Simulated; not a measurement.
# Mn2Br6Cs2, r2SCAN: a self-consistent calculation at fixed positions

Program: an electronic-structure code (development build), plane waves with its own PAW datasets. The cell is strained, with displaced atoms. It was generated, and needn't be a real material.

## Input

Lengths are in Å, energies in eV and positions fractional. Keys for the starting density, mixing and convergence are left out.

```yaml
crystal:
  lattice:
    - [3.752979, 6.52925, -0.006082]
    - [-3.844043, 6.581826, -0.072746]
    - [0.057046, -0.038946, 6.522375]
  atoms:
    - { symbol: Mn, position: [0.9658, 0.012684, 0.021696] }
    - { symbol: Mn, position: [0.949439, 0.016921, 0.49832] }
    - { symbol: Br, position: [0.168433, 0.201172, 0.229428] }
    - { symbol: Br, position: [0.812486, 0.35626, 0.805702] }
    - { symbol: Br, position: [0.710726, 0.12987, 0.280041] }
    - { symbol: Br, position: [0.796742, 0.859921, 0.757815] }
    - { symbol: Br, position: [0.157667, 0.693302, 0.2136] }
    - { symbol: Br, position: [0.328699, 0.859854, 0.781715] }
    - { symbol: Cs, position: [0.316789, 0.339732, 0.792448] }
    - { symbol: Cs, position: [0.65678, 0.661769, 0.295008] }
kpoints:
  mp_grid: { grid: [3, 3, 3], shift: [0.0, 0.0, 0.5] }
magnetization:
  spin_polarized: false
scf:
  occupations: { method: fermi_dirac, width: 0.1249 }
  lower_state_search: "off"
hamiltonian:
  pseudopotentials: { kind: paw }
  xc: r2scan
basis:
  ecutwfc: 500
```

## Result

- Free energy: -35944.4241 eV per cell, -3594.4424 eV per atom (its zero depends on the PAW datasets)
- Energy extrapolated to zero smearing: -35944.1881 eV per cell
- Valence electrons: 90
- k-points at the start of the run: 14
- Spin: not polarised

Electrons near each atom are the smooth valence density's integral over a sphere (radii in Å: Mn 1.40, Br 1.40, Cs 1.40). The spheres may overlap, only waves up to 11 Å⁻¹ are summed, and the values aren't ionic charges.

| Atom | Electrons |
|---|---|
| Mn 1 | 14.14 |
| Mn 2 | 14.24 |
| Br 3 | 6.06 |
| Br 4 | 6.07 |
| Br 5 | 6.40 |
| Br 6 | 6.08 |
| Br 7 | 6.12 |
| Br 8 | 6.06 |
| Cs 9 | 6.68 |
| Cs 10 | 6.68 |

Long-wave Fourier components of the smooth valence density, as the integral over the cell of the density times exp(-iG·r), in electrons:

| h k l | d, Å | Re | Im |
|---|---|---|---|
| 0 1 0 | 6.612 | 27.5 | -2.41 |
| 1 1 0 | 6.555 | 24.6 | 3.70 |
| 1 0 0 | 6.533 | 25.5 | 7.98 |
| 0 0 1 | 6.521 | 4.28 | -2.03 |
| 0 1 -1 | 4.693 | -2.38 | 0.19 |
| 1 1 -1 | 4.651 | 0.87 | 2.30 |
| 1 0 1 | 4.637 | 3.10 | -9.37 |
| 1 1 1 | 4.596 | 0.56 | -4.09 |
| 1 0 -1 | 4.595 | 0.66 | -1.17 |
| 0 1 1 | 4.595 | 0.03 | -3.10 |
| 1 2 0 | 3.810 | 24.0 | 6.10 |
| 1 -1 0 | 3.798 | 22.6 | 10.5 |
| 2 1 0 | 3.765 | 21.6 | 13.2 |
| 1 2 -1 | 3.317 | -6.12 | 1.61 |

This state isn't known to be the ground state. Spin polarisation was switched off, and a magnetic state may lie much lower.
